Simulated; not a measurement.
# H6Cs2Be2, PBE: a self-consistent calculation at fixed positions

Program: an electronic-structure code (development build), plane waves with its own PAW datasets. The cell is strained, with displaced atoms. It was generated, and needn't be a real material.

## Input

Lengths are in Å, energies in eV and positions fractional. Keys for the starting density, mixing and convergence are left out.

```yaml
crystal:
  lattice:
    - [5.103195, 0.035306, -0.006947]
    - [0.041118, 5.957487, -0.014552]
    - [-2.433521, -0.03506, 7.48834]
  atoms:
    - { symbol: H, position: [0.914921, 0.252236, 0.648319] }
    - { symbol: H, position: [0.085013, 0.748789, 0.364804] }
    - { symbol: Cs, position: [0.19874, 0.751939, 0.765613] }
    - { symbol: Cs, position: [0.845618, 0.223198, 0.248204] }
    - { symbol: H, position: [0.685612, 0.44859, 0.81553] }
    - { symbol: H, position: [0.326375, 0.942013, 0.175894] }
    - { symbol: H, position: [0.30702, 0.555785, 0.187341] }
    - { symbol: H, position: [0.68006, 0.047984, 0.826613] }
    - { symbol: Be, position: [0.759409, 0.230561, 0.763125] }
    - { symbol: Be, position: [0.260165, 0.750582, 0.243722] }
kpoints:
  mp_grid: { grid: [4, 3, 3], shift: [0.0, 0.5, 0.0] }
magnetization:
  spin_polarized: false
scf:
  occupations: { method: fermi_dirac }
  lower_state_search: "off"
hamiltonian:
  pseudopotentials: { kind: paw }
  xc: pbe
basis:
  ecutwfc: 420
```

## Result

- Free energy: -11623.1787 eV per cell, -1162.3179 eV per atom (its zero depends on the PAW datasets)
- Energy extrapolated to zero smearing: -11623.1787 eV per cell
- Valence electrons: 28
- k-points at the start of the run: 19
- Spin: not polarised

Electrons near each atom are the smooth valence density's integral over a sphere (radii in Å: H 0.66, Cs 1.40, Be 1.31). The spheres may overlap, only waves up to 11 Å⁻¹ are summed, and the values aren't ionic charges.

| Atom | Electrons |
|---|---|
| H 1 | 0.71 |
| H 2 | 0.67 |
| Cs 3 | 6.68 |
| Cs 4 | 6.68 |
| H 5 | 0.69 |
| H 6 | 0.72 |
| H 7 | 0.74 |
| H 8 | 0.73 |
| Be 9 | 2.33 |
| Be 10 | 2.35 |

Long-wave Fourier components of the smooth valence density, as its integral over the cell times exp(-iG·r), in electrons:

| h k l | d, Å | Re | Im |
|---|---|---|---|
| 0 0 1 | 7.485 | 1.48 | 0.01 |
| 0 1 0 | 5.957 | 1.29 | 0.20 |
| 1 0 0 | 4.851 | 5.11 | -0.70 |
| 1 0 -1 | 4.808 | -5.12 | 0.87 |
| 0 1 -1 | 4.672 | 6.01 | 1.11 |
| 0 1 1 | 4.650 | -5.71 | -0.31 |
| 1 1 0 | 3.783 | 11.9 | -0.48 |
| 1 1 -1 | 3.769 | 2.69 | -0.11 |
| 0 0 2 | 3.743 | -13.2 | 0.87 |
| 1 -1 0 | 3.740 | -11.1 | 1.84 |
| 1 -1 -1 | 3.715 | -4.11 | 0.81 |
| 1 0 1 | 3.594 | 0.20 | -1.13 |
| 1 0 -2 | 3.542 | -1.93 | 0.19 |
| 0 1 -2 | 3.176 | 0.78 | 0.06 |

This state isn't known to be the ground state.
